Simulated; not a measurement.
# Au2Ge2Ca, r2SCAN: a self-consistent calculation at fixed positions

Program: an electronic-structure code (development build), plane waves with its own PAW datasets. The cell is a known structure type with other elements put in, at an estimated volume. It was generated, and needn't be a real material.

## Input

Lengths are in Å, energies in eV and positions fractional. Keys for the starting density, mixing and convergence are left out.

```yaml
crystal:
  lattice:
    - [0.0, 4.333131, 0.0]
    - [4.333131, 0.0, 0.0]
    - [2.166565, 2.166565, -5.468951]
  atoms:
    - { symbol: Au, position: [0.75, 0.25, 0.5] }
    - { symbol: Au, position: [0.25, 0.75, 0.5] }
    - { symbol: Ge, position: [0.389, 0.389, 0.222] }
    - { symbol: Ge, position: [0.611, 0.611, 0.778] }
    - { symbol: Ca, position: [0.0, 0.0, 0.0] }
kpoints:
  mp_grid: { grid: [5, 5, 4], shift: [0.0, 0.0, 0.5] }
magnetization:
  spin_polarized: false
scf:
  occupations: { method: fermi_dirac, width: 0.054 }
  lower_state_search: "off"
hamiltonian:
  pseudopotentials: { kind: paw }
  xc: r2scan
basis:
  ecutwfc: 500
```

## Result

- Free energy: -36756.6672 eV per cell, -7351.3334 eV per atom (its zero depends on the PAW datasets)
- Energy extrapolated to zero smearing: -36756.6630 eV per cell
- Valence electrons: 76
- k-points at the start of the run: 30
- Spin: not polarised

Electrons near each atom are the smooth valence density's integral over a sphere (radii in Å: Au 1.40, Ge 1.40, Ca 1.40). The spheres may overlap, only waves up to 11 Å⁻¹ are summed, and the values aren't ionic charges.

| Atom | Electrons |
|---|---|
| Au 1 | 17.92 |
| Au 2 | 17.92 |
| Ge 3 | 13.09 |
| Ge 4 | 13.09 |
| Ca 5 | 8.36 |

Long-wave Fourier components of the smooth valence density, as its integral over the cell times exp(-iG·r), in electrons:

| h k l | d, Å | Re | Im |
|---|---|---|---|
| 0 0 1 | 5.469 | -20.3 | 0.00 |
| 0 1 0 | 4.029 | -10.3 | 0.00 |
| 0 1 1 | 4.029 | -10.3 | 0.00 |
| 1 0 0 | 4.029 | -10.3 | 0.00 |
| 1 0 1 | 4.029 | -10.3 | 0.00 |
| 1 1 1 | 3.064 | 1.25 | 0.00 |
| 1 -1 0 | 3.064 | 1.26 | 0.00 |
| 0 1 2 | 2.790 | 14.4 | 0.00 |
| 0 1 -1 | 2.790 | 14.4 | 0.00 |
| 1 0 2 | 2.790 | 14.4 | 0.00 |
| 1 0 -1 | 2.790 | 14.4 | 0.00 |
| 0 0 2 | 2.735 | 9.33 | 0.00 |
| 1 1 0 | 2.673 | 29.1 | 0.00 |
| 1 1 2 | 2.673 | 29.1 | 0.00 |

This state isn't known to be the ground state.
